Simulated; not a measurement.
# K4P3Na2In2, PBE with spin-orbit coupling: a self-consistent calculation at fixed positions

Program: an electronic-structure code (development build), plane waves with its own PAW datasets. The cell is a crystal's, with a point defect. It was generated, and needn't be a real material.

## Input

Lengths are in Å, energies in eV and positions fractional. Keys for the starting density, mixing and convergence are left out.

```yaml
crystal:
  lattice:
    - [0.063578, 0.091018, 6.584201]
    - [6.805246, -0.053506, 0.063785]
    - [3.310897, 7.439225, -3.157918]
  atoms:
    - { symbol: K, position: [0.796178, 0.434956, 0.646881] }
    - { symbol: K, position: [0.171946, 0.595231, 0.345677] }
    - { symbol: K, position: [0.636388, 0.05783, 0.382864] }
    - { symbol: K, position: [0.31083, 0.932938, 0.642936] }
    - { symbol: P, position: [0.625059, 0.603199, 0.231069] }
    - { symbol: P, position: [0.359149, 0.396565, 0.760389] }
    - { symbol: P, position: [0.110568, 0.175027, 0.215045] }
    - { symbol: Na, position: [0.250835, 0.984212, 0.018481] }
    - { symbol: Na, position: [0.774129, 0.991468, 0.006966] }
    - { symbol: In, position: [0.743695, 0.457168, 0.98693] }
    - { symbol: In, position: [0.229394, 0.485772, 0.014521] }
kpoints:
  mp_grid: { grid: [3, 3, 3], shift: [0.5, 0.5, 0.5] }
magnetization:
  noncollinear: true
  spin_orbit: true
scf:
  occupations: { method: fermi_dirac }
hamiltonian:
  pseudopotentials: { kind: paw_fr }
  xc: pbe
basis:
  ecutwfc: 420
```

## Result

- Free energy: -22593.0447 eV per cell, -2053.9132 eV per atom (its zero depends on the PAW datasets)
- Energy extrapolated to zero smearing: -22592.9834 eV per cell
- Valence electrons: 95
- k-points at the start of the run: 14
- Spin: spinor wavefunctions, with every site's spin moment under 0.01 μB

Electrons near each atom are the smooth valence density's integral over a sphere (radii in Å: K 1.40, P 1.39, Na 1.40, In 1.40). The spheres may overlap, only waves up to 11 Å⁻¹ are summed, and the values aren't ionic charges.

| Atom | Electrons |
|---|---|
| K 1 | 7.87 |
| K 2 | 7.87 |
| K 3 | 7.83 |
| K 4 | 7.84 |
| P 5 | 4.22 |
| P 6 | 4.25 |
| P 7 | 4.43 |
| Na 8 | 8.30 |
| Na 9 | 8.27 |
| In 10 | 11.42 |
| In 11 | 11.44 |

Long-wave Fourier components of the smooth valence density, as its integral over the cell times exp(-iG·r), in electrons:

| h k l | d, Å | Re | Im |
|---|---|---|---|
| 0 0 1 | 7.509 | 21.8 | -5.11 |
| 0 1 0 | 6.236 | -9.88 | -4.67 |
| 0 1 1 | 6.160 | -4.26 | -6.56 |
| 1 0 0 | 6.090 | -2.17 | -3.72 |
| 1 0 -1 | 5.968 | 5.36 | 2.27 |
| 1 1 0 | 4.777 | 1.59 | -3.68 |
| 1 -1 -1 | 4.685 | -1.01 | 3.99 |
| 0 1 -1 | 4.064 | -7.69 | -0.62 |
| 1 1 1 | 4.046 | 13.6 | 1.53 |
| 1 0 1 | 4.038 | 2.59 | -2.89 |
| 1 -1 0 | 4.031 | -12.7 | -1.83 |
| 1 1 -1 | 4.015 | -8.40 | -2.97 |
| 0 1 2 | 4.001 | 1.61 | -2.71 |
| 1 0 -2 | 3.932 | 6.04 | 5.89 |

This state isn't known to be the ground state.
